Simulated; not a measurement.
# Pt3Sc, r2SCAN: a self-consistent calculation at fixed positions

Program: an electronic-structure code (development build), plane waves with its own PAW datasets. The cell is a known structure type with other elements put in, at an estimated volume, with no exact symmetry. It was generated, and needn't be a real material.

## Input

Lengths are in Å, energies in eV and positions fractional. Keys for the starting density, mixing and convergence are left out.

```yaml
crystal:
  lattice:
    - [3.9107117, 0.08467058, 0.00047276]
    - [0.08467058, 3.95024389, -0.06279254]
    - [0.00047276, -0.06279254, 4.01958315]
  atoms:
    - { symbol: Pt, position: [0.993481, 0.490083, 0.465826] }
    - { symbol: Pt, position: [0.4994, 0.992007, 0.506518] }
    - { symbol: Pt, position: [0.491857, 0.484125, 0.979227] }
    - { symbol: Sc, position: [0.989697, 0.007982, 0.980355] }
kpoints:
  mp_grid: { grid: [5, 5, 5], shift: [0.5, 0.0, 0.0] }
magnetization:
  spin_polarized: false
scf:
  occupations: { method: fermi_dirac }
  lower_state_search: "off"
hamiltonian:
  pseudopotentials: { kind: paw }
  xc: r2scan
basis:
  ecutwfc: 500
```

## Result

- Free energy: -39755.2769 eV per cell, -9938.8192 eV per atom (its zero depends on the PAW datasets)
- Energy extrapolated to zero smearing: -39755.2402 eV per cell
- Valence electrons: 65
- k-points at the start of the run: 63
- Spin: not polarised

Electrons near each atom are the smooth valence density's integral over a sphere (radii in Å: Pt 1.40, Sc 1.40). The spheres may overlap, only waves up to 11 Å⁻¹ are summed, and the values aren't ionic charges.

| Atom | Electrons |
|---|---|
| Pt 1 | 17.16 |
| Pt 2 | 17.17 |
| Pt 3 | 17.17 |
| Sc 4 | 9.84 |

Long-wave Fourier components of the smooth valence density, as its integral over the cell times exp(-iG·r), in electrons:

| h k l | d, Å | Re | Im |
|---|---|---|---|
| 0 0 1 | 4.018 | -5.51 | 0.40 |
| 0 1 0 | 3.946 | -5.54 | -1.89 |
| 1 0 0 | 3.908 | -5.58 | 0.32 |
| 0 1 -1 | 2.861 | -4.53 | -3.28 |
| 1 1 0 | 2.838 | -4.37 | 0.01 |
| 1 0 1 | 2.803 | -3.88 | -3.69 |
| 1 0 -1 | 2.800 | -4.09 | 2.69 |
| 0 1 1 | 2.772 | -4.35 | 0.79 |
| 1 -1 0 | 2.719 | -4.15 | 0.86 |
| 1 1 -1 | 2.342 | 29.3 | -0.50 |
| 1 1 1 | 2.295 | 27.8 | 5.44 |
| 1 -1 1 | 2.276 | 27.9 | 2.58 |
| 1 -1 -1 | 2.228 | 27.1 | -3.21 |
| 0 0 2 | 2.009 | 22.4 | 4.80 |

This state isn't known to be the ground state.
